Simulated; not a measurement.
# CCa, r2SCAN: a self-consistent calculation at fixed positions

Program: an electronic-structure code (development build), plane waves with its own PAW datasets. The cell is a known structure type with other elements put in, at an estimated volume. It was generated, and needn't be a real material.

## Input

Lengths are in Å, energies in eV and positions fractional. Keys for the starting density, mixing and convergence are left out.

```yaml
crystal:
  lattice:
    - [0.0, 2.484522, 2.484522]
    - [2.484522, 0.0, 2.484522]
    - [2.484522, 2.484522, 0.0]
  atoms:
    - { symbol: C, position: [0.0, 0.0, 0.0] }
    - { symbol: Ca, position: [0.5, 0.5, 0.5] }
kpoints:
  mp_grid: { grid: [6, 6, 6], shift: [0.0, 0.0, 0.0] }
magnetization:
  spin_polarized: false
scf:
  occupations: { method: gaussian, width: 0.2535 }
  lower_state_search: "off"
hamiltonian:
  pseudopotentials: { kind: paw }
  xc: r2scan
basis:
  ecutwfc: 500
```

## Result

- Free energy: -2070.7263 eV per cell, -1035.3631 eV per atom (its zero depends on the PAW datasets)
- Energy extrapolated to zero smearing: -2070.6632 eV per cell
- Valence electrons: 14
- k-points at the start of the run: 16
- Spin: not polarised

Electrons near each atom are the smooth valence density's integral over a sphere (radii in Å: C 1.06, Ca 1.40). The spheres may overlap, only waves up to 11 Å⁻¹ are summed, and the values aren't ionic charges.

| Atom | Electrons |
|---|---|
| C 1 | 3.45 |
| Ca 2 | 8.76 |

Long-wave Fourier components of the smooth valence density, as its integral over the cell times exp(-iG·r), in electrons:

| h k l | d, Å | Re | Im |
|---|---|---|---|
| 0 0 1 | 2.869 | -3.22 | 0.00 |
| 0 1 0 | 2.869 | -3.22 | 0.00 |
| 1 0 0 | 2.869 | -3.22 | 0.00 |
| 1 1 1 | 2.869 | -3.22 | 0.00 |
| 0 1 1 | 2.485 | 6.54 | 0.00 |
| 1 0 1 | 2.485 | 6.54 | 0.00 |
| 1 1 0 | 2.485 | 6.54 | 0.00 |
| 0 1 -1 | 1.757 | 3.62 | 0.00 |
| 1 0 -1 | 1.757 | 3.62 | 0.00 |
| 1 1 2 | 1.757 | 3.62 | 0.00 |
| 1 2 1 | 1.757 | 3.62 | 0.00 |
| 1 -1 0 | 1.757 | 3.62 | 0.00 |
| 2 1 1 | 1.757 | 3.62 | 0.00 |
| 0 1 2 | 1.498 | -1.60 | 0.00 |

This state isn't known to be the ground state.
